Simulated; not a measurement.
# Cl2Lu2O8Bi4F, r2SCAN: a self-consistent calculation at fixed positions

Program: an electronic-structure code (development build), plane waves with its own PAW datasets. The cell is a crystal's, with a point defect. It was generated, and needn't be a real material.

## Input

Lengths are in Å, energies in eV and positions fractional. Keys for the starting density, mixing and convergence are left out.

```yaml
crystal:
  lattice:
    - [7.847178, 0.07577, -0.073311]
    - [0.037885, 3.874094, -0.037365]
    - [3.838681, -0.048666, 9.077002]
  atoms:
    - { symbol: Cl, position: [0.251448, 0.996151, 0.500361] }
    - { symbol: Cl, position: [0.747076, 0.036333, 0.497544] }
    - { symbol: Lu, position: [0.99651, 0.00068, 0.995868] }
    - { symbol: Lu, position: [0.483018, 0.018538, 0.994938] }
    - { symbol: O, position: [0.326526, 0.995593, 0.851672] }
    - { symbol: O, position: [0.825863, 0.026561, 0.851867] }
    - { symbol: O, position: [0.084435, 0.506948, 0.857992] }
    - { symbol: O, position: [0.574934, 0.510291, 0.841868] }
    - { symbol: O, position: [0.169087, 0.027073, 0.167905] }
    - { symbol: O, position: [0.696219, 0.987263, 0.141468] }
    - { symbol: O, position: [0.430559, 0.496538, 0.157692] }
    - { symbol: O, position: [0.918343, 0.489106, 0.154872] }
    - { symbol: Bi, position: [0.391882, 0.482804, 0.720039] }
    - { symbol: Bi, position: [0.904151, 0.507464, 0.704157] }
    - { symbol: Bi, position: [0.111998, 0.514657, 0.2786] }
    - { symbol: Bi, position: [0.605444, 0.530408, 0.282073] }
    - { symbol: F, position: [0.534907, 0.891589, 0.458793] }
kpoints:
  mp_grid: { grid: [3, 5, 2], shift: [0.0, 0.0, 0.5] }
magnetization:
  spin_polarized: false
scf:
  occupations: { method: fermi_dirac, width: 0.1209 }
  lower_state_search: "off"
hamiltonian:
  pseudopotentials: { kind: paw }
  xc: r2scan
basis:
  ecutwfc: 500
```

## Result

- Free energy: -86665.3770 eV per cell, -5097.9634 eV per atom (its zero depends on the PAW datasets)
- Energy extrapolated to zero smearing: -86665.2729 eV per cell
- Valence electrons: 179
- k-points at the start of the run: 15
- Spin: not polarised

Electrons near each atom are the smooth valence density's integral over a sphere (radii in Å: Cl 1.28, Lu 1.40, O 0.95, Bi 1.40, F 0.96). The spheres may overlap, only waves up to 11 Å⁻¹ are summed, and the values aren't ionic charges.

| Atom | Electrons |
|---|---|
| Cl 1 | 6.22 |
| Cl 2 | 6.24 |
| Lu 3 | 22.88 |
| Lu 4 | 22.79 |
| O 5 | 5.73 |
| O 6 | 5.64 |
| O 7 | 5.69 |
| O 8 | 5.68 |
| O 9 | 5.73 |
| O 10 | 5.68 |
| O 11 | 5.70 |
| O 12 | 5.67 |
| Bi 13 | 12.69 |
| Bi 14 | 12.50 |
| Bi 15 | 12.71 |
| Bi 16 | 12.77 |
| F 17 | 6.79 |

Long-wave Fourier components of the smooth valence density, as its integral over the cell times exp(-iG·r), in electrons:

| h k l | d, Å | Re | Im |
|---|---|---|---|
| 0 0 1 | 9.111 | 43.1 | -1.35 |
| 1 0 0 | 7.254 | -5.79 | -1.16 |
| 1 0 1 | 7.158 | 7.54 | -2.13 |
| 1 0 -1 | 4.846 | 4.70 | -3.63 |
| 1 0 2 | 4.761 | -2.84 | -3.82 |
| 0 0 2 | 4.556 | 3.37 | 4.48 |
| 2 0 1 | 3.922 | 2.79 | 8.66 |
| 0 1 0 | 3.873 | 13.9 | 1.50 |
| 2 0 0 | 3.627 | 42.1 | 2.26 |
| 0 1 -1 | 3.589 | 29.3 | -5.89 |
| 2 0 2 | 3.579 | 41.7 | 7.51 |
| 0 1 1 | 3.540 | 35.8 | -5.84 |
| 1 1 0 | 3.453 | -4.93 | -1.87 |
| 1 1 1 | 3.421 | 1.60 | 4.95 |

This state isn't known to be the ground state.
